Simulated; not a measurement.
# NiGeFe2, PBE: a self-consistent calculation at fixed positions

Program: an electronic-structure code (development build), plane waves with its own PAW datasets. The cell is a known structure type with other elements put in, then strained and with its atoms displaced. It was generated, and needn't be a real material.

## Input

Lengths are in Å, energies in eV and positions fractional. Keys for the starting density, mixing and convergence are left out.

```yaml
crystal:
  lattice:
    - [0.032478, 2.921144, 2.919294]
    - [2.952579, 0.045699, 2.906073]
    - [2.976025, 2.931369, 0.022253]
  atoms:
    - { symbol: Ni, position: [0.491411, 0.482942, 0.523121] }
    - { symbol: Ge, position: [0.004221, 0.005053, 0.970267] }
    - { symbol: Fe, position: [0.222149, 0.257584, 0.238357] }
    - { symbol: Fe, position: [0.74763, 0.753168, 0.755453] }
kpoints:
  mp_grid: { grid: [5, 5, 5], shift: [0.0, 0.0, 0.0] }
magnetization:
  spin_polarized: false
scf:
  occupations: { method: fermi_dirac }
  lower_state_search: "off"
hamiltonian:
  pseudopotentials: { kind: paw }
  xc: pbe
basis:
  ecutwfc: 420
```

## Result

- Free energy: -19095.1840 eV per cell, -4773.7960 eV per atom (its zero depends on the PAW datasets)
- Energy extrapolated to zero smearing: -19095.0504 eV per cell
- Valence electrons: 64
- k-points at the start of the run: 63
- Spin: not polarised

Electrons near each atom are the smooth valence density's integral over a sphere (radii in Å: Ni 1.38, Ge 1.40, Fe 1.40). The spheres may overlap, only waves up to 11 Å⁻¹ are summed, and the values aren't ionic charges.

| Atom | Electrons |
|---|---|
| Ni 1 | 17.79 |
| Ge 2 | 13.25 |
| Fe 3 | 15.89 |
| Fe 4 | 15.88 |

Long-wave Fourier components of the smooth valence density, as the integral over the cell of the density times exp(-iG·r), in electrons:

| h k l | d, Å | Re | Im |
|---|---|---|---|
| 1 1 1 | 3.407 | -7.09 | 0.86 |
| 0 0 1 | 3.373 | -2.76 | 4.01 |
| 1 0 0 | 3.358 | -2.08 | -0.86 |
| 0 1 0 | 3.337 | -4.31 | -1.84 |
| 0 1 1 | 2.948 | 0.26 | 1.31 |
| 1 0 1 | 2.903 | 0.56 | -2.26 |
| 1 1 0 | 2.901 | 0.29 | 0.22 |
| 1 1 2 | 2.088 | 35.0 | 2.64 |
| 1 2 1 | 2.071 | 35.3 | 2.85 |
| 1 0 -1 | 2.065 | 35.0 | 1.85 |
| 2 1 1 | 2.065 | 34.8 | 4.46 |
| 1 -1 0 | 2.049 | 35.0 | 1.66 |
| 0 1 -1 | 2.040 | 34.5 | 0.15 |
| 1 2 2 | 1.785 | -0.75 | 2.23 |

This state isn't known to be the ground state. Spin polarisation was switched off, and a magnetic state may lie much lower.
